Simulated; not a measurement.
# SBeO4, r2SCAN: a self-consistent calculation at fixed positions

Program: an electronic-structure code (development build), plane waves with its own PAW datasets. The cell is a slab in vacuum. It was generated, and needn't be a real material.

## Input

Lengths are in Å, energies in eV and positions fractional. Keys for the starting density, mixing and convergence are left out.

```yaml
crystal:
  lattice:
    - [4.436485, 0.0, 0.0]
    - [-0.009897, -4.411588, 0.0]
    - [0.0, 0.0, 19.60851384]
  atoms:
    - { symbol: S, position: [0.32336, 0.697352, 0.51887396] }
    - { symbol: Be, position: [0.314339, 0.18826, 0.43348517] }
    - { symbol: O, position: [0.173409, 0.924778, 0.47663497] }
    - { symbol: O, position: [0.514685, 0.819229, 0.56651483] }
    - { symbol: O, position: [0.410752, 0.459742, 0.47634603] }
    - { symbol: O, position: [0.053607, 0.574792, 0.56494121] }
kpoints:
  mp_grid: { grid: [4, 4, 1], shift: [0.5, 0.0, 0.0] }
magnetization:
  spin_polarized: false
scf:
  occupations: { method: cold, width: 0.0326 }
  lower_state_search: "off"
hamiltonian:
  pseudopotentials: { kind: paw }
  xc: r2scan
efield:
  axis: 3
  dipole_correction: true
basis:
  ecutwfc: 500
```

## Result

- Free energy: -3267.5687 eV per cell, -544.5948 eV per atom (its zero depends on the PAW datasets)
- Energy extrapolated to zero smearing: -3267.5692 eV per cell
- Valence electrons: 32
- k-points at the start of the run: 8
- Spin: not polarised

Electrons near each atom are the smooth valence density's integral over a sphere (radii in Å: S 1.32, Be 1.31, O 0.95). The spheres may overlap, only waves up to 11 Å⁻¹ are summed, and the values aren't ionic charges.

| Atom | Electrons |
|---|---|
| S 1 | 10.76 |
| Be 2 | 3.24 |
| O 3 | 6.06 |
| O 4 | 6.03 |
| O 5 | 6.18 |
| O 6 | 5.69 |

Long-wave Fourier components of the smooth valence density, as its integral over the cell times exp(-iG·r), in electrons:

| h k l | d, Å | Re | Im |
|---|---|---|---|
| 0 0 1 | 19.608 | -30.3 | 3.13 |
| 0 0 2 | 9.804 | 25.5 | -5.50 |
| 0 0 3 | 6.536 | -18.8 | 6.45 |
| 0 0 4 | 4.902 | 11.6 | -5.65 |
| 1 0 0 | 4.436 | -4.17 | -12.8 |
| 0 1 0 | 4.412 | -3.75 | 11.0 |
| 1 0 1 | 4.327 | 3.46 | 12.5 |
| 1 0 -1 | 4.327 | 4.56 | 12.3 |
| 0 1 1 | 4.304 | 0.18 | -11.4 |
| 0 1 -1 | 4.304 | 6.88 | -9.13 |
| 1 0 2 | 4.042 | -2.50 | -11.4 |
| 1 0 -2 | 4.042 | -4.65 | -11.0 |
| 0 1 2 | 4.023 | 3.06 | 10.3 |
| 0 1 -2 | 4.023 | -8.87 | 6.27 |

This state isn't known to be the ground state.
